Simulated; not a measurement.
# CsHgF3, a composed functional: a self-consistent calculation at fixed positions

Program: an electronic-structure code (development build), plane waves with its own PAW datasets. The cell is a slab in vacuum. It was generated, and needn't be a real material.

## Input

Lengths are in Å, energies in eV and positions fractional. Keys for the starting density, mixing and convergence are left out.

```yaml
crystal:
  lattice:
    - [4.483377, 0.0, 0.0]
    - [-0.030694, 4.550627, 0.0]
    - [0.0, 0.0, 12.549716]
  atoms:
    - { symbol: Cs, position: [0.009851, 0.978988, 0.09359] }
    - { symbol: Hg, position: [0.451664, 0.49388, 0.278603] }
    - { symbol: F, position: [0.485915, 0.510623, 0.091432] }
    - { symbol: F, position: [0.990186, 0.485958, 0.27875] }
    - { symbol: F, position: [0.508763, 0.996129, 0.27634] }
kpoints:
  mp_grid: { grid: [4, 4, 1], shift: [0.5, 0.0, 0.0] }
magnetization:
  spin_polarized: false
scf:
  occupations: { method: fermi_dirac, width: 0.0232 }
  lower_state_search: "off"
hamiltonian:
  pseudopotentials: { kind: paw }
  xc: { exchange: r2scan, correlation: pbe }
basis:
  ecutwfc: 500
```

## Result

- Free energy: -21942.0971 eV per cell, -4388.4194 eV per atom (its zero depends on the PAW datasets)
- Energy extrapolated to zero smearing: -21942.0971 eV per cell
- Valence electrons: 50
- k-points at the start of the run: 8
- Spin: not polarised

Electrons near each atom are the smooth valence density's integral over a sphere (radii in Å: Cs 1.40, Hg 1.40, F 0.96). The spheres may overlap, only waves up to 11 Å⁻¹ are summed, and the values aren't ionic charges.

| Atom | Electrons |
|---|---|
| Cs 1 | 6.69 |
| Hg 2 | 18.37 |
| F 3 | 6.70 |
| F 4 | 6.72 |
| F 5 | 6.70 |

Long-wave Fourier components of the smooth valence density, as its integral over the cell times exp(-iG·r), in electrons:

| h k l | d, Å | Re | Im |
|---|---|---|---|
| 0 0 1 | 12.550 | 6.92 | -41.2 |
| 0 0 2 | 6.275 | -23.7 | -1.73 |
| 0 1 0 | 4.551 | -17.0 | 0.12 |
| 1 0 0 | 4.483 | -16.3 | -4.84 |
| 0 1 1 | 4.278 | 1.16 | 16.9 |
| 0 1 -1 | 4.278 | 1.92 | -14.7 |
| 1 0 1 | 4.222 | -3.02 | 15.1 |
| 1 0 -1 | 4.222 | 5.48 | -15.2 |
| 0 0 3 | 4.183 | 12.3 | 12.8 |
| 0 1 2 | 3.684 | 13.6 | -2.19 |
| 0 1 -2 | 3.684 | 11.2 | 4.70 |
| 1 0 2 | 3.648 | 12.4 | 0.13 |
| 1 0 -2 | 3.648 | 11.4 | 5.88 |
| 1 -1 0 | 3.204 | 10.3 | 4.30 |

This state isn't known to be the ground state.
